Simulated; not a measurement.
# CaPd, r2SCAN: a self-consistent calculation at fixed positions

Program: an electronic-structure code (development build), plane waves with its own PAW datasets. The cell is a known structure type with other elements put in, at an estimated volume. It was generated, and needn't be a real material.

## Input

Lengths are in Å, energies in eV and positions fractional. Keys for the starting density, mixing and convergence are left out.

```yaml
crystal:
  lattice:
    - [0.0, 2.63578547, 2.63578547]
    - [2.63578547, 0.0, 2.63578547]
    - [2.63578547, 2.63578547, 0.0]
  atoms:
    - { symbol: Ca, position: [0.0, 0.0, 0.0] }
    - { symbol: Pd, position: [0.5, 0.5, 0.5] }
kpoints:
  mp_grid: { grid: [6, 6, 6], shift: [0.0, 0.0, 0.0] }
magnetization:
  spin_polarized: false
scf:
  occupations: { method: cold, width: 0.19 }
  lower_state_search: "off"
hamiltonian:
  pseudopotentials: { kind: paw }
  xc: r2scan
basis:
  ecutwfc: 500
```

## Result

- Free energy: -8807.5474 eV per cell, -4403.7737 eV per atom (its zero depends on the PAW datasets)
- Energy extrapolated to zero smearing: -8807.5474 eV per cell
- Valence electrons: 28
- k-points at the start of the run: 16
- Spin: not polarised

Electrons near each atom are the smooth valence density's integral over a sphere (radii in Å: Ca 1.40, Pd 1.40). The spheres may overlap, only waves up to 11 Å⁻¹ are summed, and the values aren't ionic charges.

| Atom | Electrons |
|---|---|
| Ca 1 | 8.90 |
| Pd 2 | 17.54 |

Long-wave Fourier components of the smooth valence density, as the integral over the cell of the density times exp(-iG·r), in electrons:

| h k l | d, Å | Re | Im |
|---|---|---|---|
| 0 0 1 | 3.043 | -6.15 | 0.00 |
| 0 1 0 | 3.043 | -6.15 | 0.00 |
| 1 0 0 | 3.043 | -6.15 | 0.00 |
| 1 1 1 | 3.043 | -6.15 | 0.00 |
| 0 1 1 | 2.636 | 15.5 | 0.00 |
| 1 0 1 | 2.636 | 15.5 | 0.00 |
| 1 1 0 | 2.636 | 15.5 | 0.00 |
| 1 1 2 | 1.864 | 9.83 | 0.00 |
| 1 -1 0 | 1.864 | 9.83 | 0.00 |
| 0 1 -1 | 1.864 | 9.83 | 0.00 |
| 1 0 -1 | 1.864 | 9.83 | 0.00 |
| 1 2 1 | 1.864 | 9.83 | 0.00 |
| 2 1 1 | 1.864 | 9.83 | 0.00 |
| 0 2 1 | 1.589 | -2.51 | 0.00 |

This state isn't known to be the ground state.
